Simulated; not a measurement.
# Hg4O6K4, r2SCAN: a self-consistent calculation at fixed positions

Program: an electronic-structure code (development build), plane waves with its own PAW datasets. The cell is a known structure type with other elements put in, then strained and with its atoms displaced. It was generated, and needn't be a real material.

## Input

Lengths are in Å, energies in eV and positions fractional. Keys for the starting density, mixing and convergence are left out.

```yaml
crystal:
  lattice:
    - [6.491457, -0.006709, 0.003685]
    - [-0.007029, 6.840286, 0.01074]
    - [-2.917211, 0.012475, 6.021167]
  atoms:
    - { symbol: Hg, position: [0.335356, 0.118394, 0.063553] }
    - { symbol: Hg, position: [0.664702, 0.629155, 0.445902] }
    - { symbol: Hg, position: [0.677397, 0.875223, 0.939231] }
    - { symbol: Hg, position: [0.323549, 0.372375, 0.554436] }
    - { symbol: O, position: [0.410445, 0.379717, 0.255992] }
    - { symbol: O, position: [0.600675, 0.885726, 0.221985] }
    - { symbol: O, position: [0.594912, 0.602764, 0.72999] }
    - { symbol: O, position: [0.3947, 0.09908, 0.771378] }
    - { symbol: K, position: [0.181845, 0.853142, 0.434716] }
    - { symbol: K, position: [0.823067, 0.348181, 0.088915] }
    - { symbol: K, position: [0.819332, 0.141637, 0.58499] }
    - { symbol: K, position: [0.188504, 0.660165, 0.923655] }
    - { symbol: O, position: [0.997378, 0.996212, 0.99058] }
    - { symbol: O, position: [0.985764, 0.498493, 0.499858] }
kpoints:
  mp_grid: { grid: [3, 3, 3], shift: [0.0, 0.0, 0.5] }
magnetization:
  spin_polarized: false
scf:
  occupations: { method: cold, width: 0.0202 }
  lower_state_search: "off"
hamiltonian:
  pseudopotentials: { kind: paw }
  xc: r2scan
basis:
  ecutwfc: 500
```

## Result

- Free energy: -64887.9090 eV per cell, -4634.8506 eV per atom (its zero depends on the PAW datasets)
- Energy extrapolated to zero smearing: -64887.9090 eV per cell
- Valence electrons: 152
- k-points at the start of the run: 14
- Spin: not polarised

Electrons near each atom are the smooth valence density's integral over a sphere (radii in Å: Hg 1.40, O 0.95, K 1.40). The spheres may overlap, only waves up to 11 Å⁻¹ are summed, and the values aren't ionic charges.

| Atom | Electrons |
|---|---|
| Hg 1 | 18.72 |
| Hg 2 | 18.67 |
| Hg 3 | 18.70 |
| Hg 4 | 18.57 |
| O 5 | 5.56 |
| O 6 | 5.59 |
| O 7 | 5.58 |
| O 8 | 5.58 |
| K 9 | 7.85 |
| K 10 | 7.85 |
| K 11 | 7.86 |
| K 12 | 7.86 |
| O 13 | 5.61 |
| O 14 | 5.59 |

Long-wave Fourier components of the smooth valence density, as its integral over the cell times exp(-iG·r), in electrons:

| h k l | d, Å | Re | Im |
|---|---|---|---|
| 0 1 0 | 6.840 | 2.23 | 1.03 |
| 0 0 1 | 6.023 | -0.12 | 0.40 |
| 1 0 0 | 5.843 | -28.1 | 0.43 |
| 1 0 -1 | 5.581 | -0.23 | -0.79 |
| 0 1 1 | 4.527 | 39.7 | 1.34 |
| 0 1 -1 | 4.513 | 43.1 | -0.36 |
| 1 -1 0 | 4.444 | 27.9 | -0.12 |
| 1 1 0 | 4.442 | -27.6 | -0.83 |
| 1 -1 -1 | 4.332 | -5.40 | -1.34 |
| 1 1 -1 | 4.317 | -4.42 | 0.33 |
| 1 0 1 | 3.501 | -0.61 | 1.68 |
| 0 2 0 | 3.420 | 6.71 | 0.94 |
| 1 0 -2 | 3.332 | 23.2 | -1.86 |
| 2 0 -1 | 3.241 | -0.58 | 3.81 |

This state isn't known to be the ground state.
